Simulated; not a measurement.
# Cl8Ru2, PBE: a self-consistent calculation at fixed positions

Program: an electronic-structure code (development build), plane waves with its own PAW datasets. The cell is a known structure type with other elements put in, then strained and with its atoms displaced. It was generated, and needn't be a real material.

## Input

Lengths are in Å, energies in eV and positions fractional. Keys for the starting density, mixing and convergence are left out.

```yaml
crystal:
  lattice:
    - [-4.007683, 4.017754, 3.718822]
    - [3.968515, -3.873423, 3.513346]
    - [4.10735, 3.97309, -3.557204]
  atoms:
    - { symbol: Cl, position: [0.352213, 0.814663, 0.560545] }
    - { symbol: Cl, position: [0.786031, 0.74291, 0.453567] }
    - { symbol: Cl, position: [0.77217, 0.816354, 0.974397] }
    - { symbol: Cl, position: [0.798666, 0.347472, 0.087048] }
    - { symbol: Cl, position: [0.658449, 0.219294, 0.445145] }
    - { symbol: Cl, position: [0.226097, 0.682328, 0.962845] }
    - { symbol: Cl, position: [0.194794, 0.155115, 0.03198] }
    - { symbol: Cl, position: [0.202238, 0.25899, 0.541141] }
    - { symbol: Ru, position: [0.100823, 0.849895, 0.265423] }
    - { symbol: Ru, position: [0.91748, 0.124116, 0.74751] }
kpoints:
  mp_grid: { grid: [4, 4, 3], shift: [0.5, 0.5, 0.5] }
magnetization:
  spin_polarized: false
scf:
  occupations: { method: fermi_dirac }
  lower_state_search: "off"
hamiltonian:
  pseudopotentials: { kind: paw }
  xc: pbe
basis:
  ecutwfc: 420
```

## Result

- Free energy: -20393.2801 eV per cell, -2039.3280 eV per atom (its zero depends on the PAW datasets)
- Energy extrapolated to zero smearing: -20393.0565 eV per cell
- Valence electrons: 88
- k-points at the start of the run: 24
- Spin: not polarised

Electrons near each atom are the smooth valence density's integral over a sphere (radii in Å: Cl 1.28, Ru 1.40). The spheres may overlap, only waves up to 11 Å⁻¹ are summed, and the values aren't ionic charges.

| Atom | Electrons |
|---|---|
| Cl 1 | 6.14 |
| Cl 2 | 6.11 |
| Cl 3 | 6.15 |
| Cl 4 | 6.03 |
| Cl 5 | 6.05 |
| Cl 6 | 6.05 |
| Cl 7 | 6.27 |
| Cl 8 | 6.08 |
| Ru 9 | 14.70 |
| Ru 10 | 14.81 |

Long-wave Fourier components of the smooth valence density, as the integral over the cell of the density times exp(-iG·r), in electrons:

| h k l | d, Å | Re | Im |
|---|---|---|---|
| 0 0 1 | 5.750 | -1.54 | -1.80 |
| 1 -1 0 | 5.607 | 3.45 | -0.85 |
| 1 0 0 | 5.469 | 24.0 | -0.82 |
| 1 0 -1 | 5.416 | 12.9 | 0.09 |
| 0 1 0 | 5.354 | 19.7 | 2.06 |
| 0 1 -1 | 5.254 | -17.0 | -1.78 |
| 1 -1 -1 | 4.037 | 26.3 | -2.64 |
| 1 -1 1 | 3.992 | -25.1 | 5.35 |
| 1 1 -1 | 3.614 | -4.00 | -0.65 |
| 1 0 1 | 3.274 | -0.70 | -0.08 |
| 0 1 1 | 3.261 | 8.95 | 2.92 |
| 1 0 -2 | 3.240 | -11.4 | -0.76 |
| 2 -1 -1 | 3.235 | 13.4 | -3.00 |
| 2 -1 0 | 3.234 | 2.12 | 2.30 |

This state isn't known to be the ground state.
